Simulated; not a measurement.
# Au2CdSr2, PBE: a self-consistent calculation at fixed positions

Program: an electronic-structure code (development build), plane waves with its own PAW datasets. The cell is a known structure type with other elements put in, at an estimated volume. It was generated, and needn't be a real material.

## Input

Lengths are in Å, energies in eV and positions fractional. Keys for the starting density, mixing and convergence are left out.

```yaml
crystal:
  lattice:
    - [-2.322578, 3.023233, 4.679895]
    - [4.645156, 0.0, 0.0]
    - [2.322578, 3.023233, -4.679895]
  atoms:
    - { symbol: Au, position: [0.73034, 0.5, 0.73034] }
    - { symbol: Au, position: [0.26966, 0.5, 0.26966] }
    - { symbol: Cd, position: [0.0, 0.0, 0.0] }
    - { symbol: Sr, position: [0.69995, 0.19995, 0.30005] }
    - { symbol: Sr, position: [0.30005, 0.80005, 0.69995] }
kpoints:
  mp_grid: { grid: [4, 4, 4], shift: [0.0, 0.0, 0.0] }
magnetization:
  spin_polarized: false
scf:
  occupations: { method: fermi_dirac }
  lower_state_search: "off"
hamiltonian:
  pseudopotentials: { kind: paw }
  xc: pbe
basis:
  ecutwfc: 420
```

## Result

- Free energy: -41644.6819 eV per cell, -8328.9364 eV per atom (its zero depends on the PAW datasets)
- Energy extrapolated to zero smearing: -41644.6376 eV per cell
- Valence electrons: 78
- k-points at the start of the run: 18
- Spin: not polarised

Electrons near each atom are the smooth valence density's integral over a sphere (radii in Å: Au 1.40, Cd 1.40, Sr 1.40). The spheres may overlap, only waves up to 11 Å⁻¹ are summed, and the values aren't ionic charges.

| Atom | Electrons |
|---|---|
| Au 1 | 17.88 |
| Au 2 | 17.88 |
| Cd 3 | 18.81 |
| Sr 4 | 8.05 |
| Sr 5 | 8.05 |

Long-wave Fourier components of the smooth valence density, as its integral over the cell times exp(-iG·r), in electrons:

| h k l | d, Å | Re | Im |
|---|---|---|---|
| 0 0 1 | 5.079 | 8.76 | 0.00 |
| 1 0 0 | 5.079 | 8.76 | 0.00 |
| 1 0 -1 | 4.680 | 36.7 | 0.00 |
| 0 1 0 | 4.161 | -9.41 | 0.00 |
| 1 -1 -1 | 4.161 | -9.41 | 0.00 |
| 0 1 1 | 3.684 | 7.14 | 0.00 |
| 1 -1 0 | 3.684 | 7.14 | 0.00 |
| 0 1 -1 | 2.894 | 23.0 | 0.00 |
| 1 -1 -2 | 2.894 | 23.0 | 0.00 |
| 1 1 0 | 2.894 | 23.0 | 0.00 |
| 2 -1 -1 | 2.894 | 23.0 | 0.00 |
| 1 0 -2 | 2.773 | 16.8 | 0.00 |
| 2 0 -1 | 2.773 | 16.8 | 0.00 |
| 1 1 -1 | 2.590 | -14.2 | 0.00 |

This state isn't known to be the ground state.
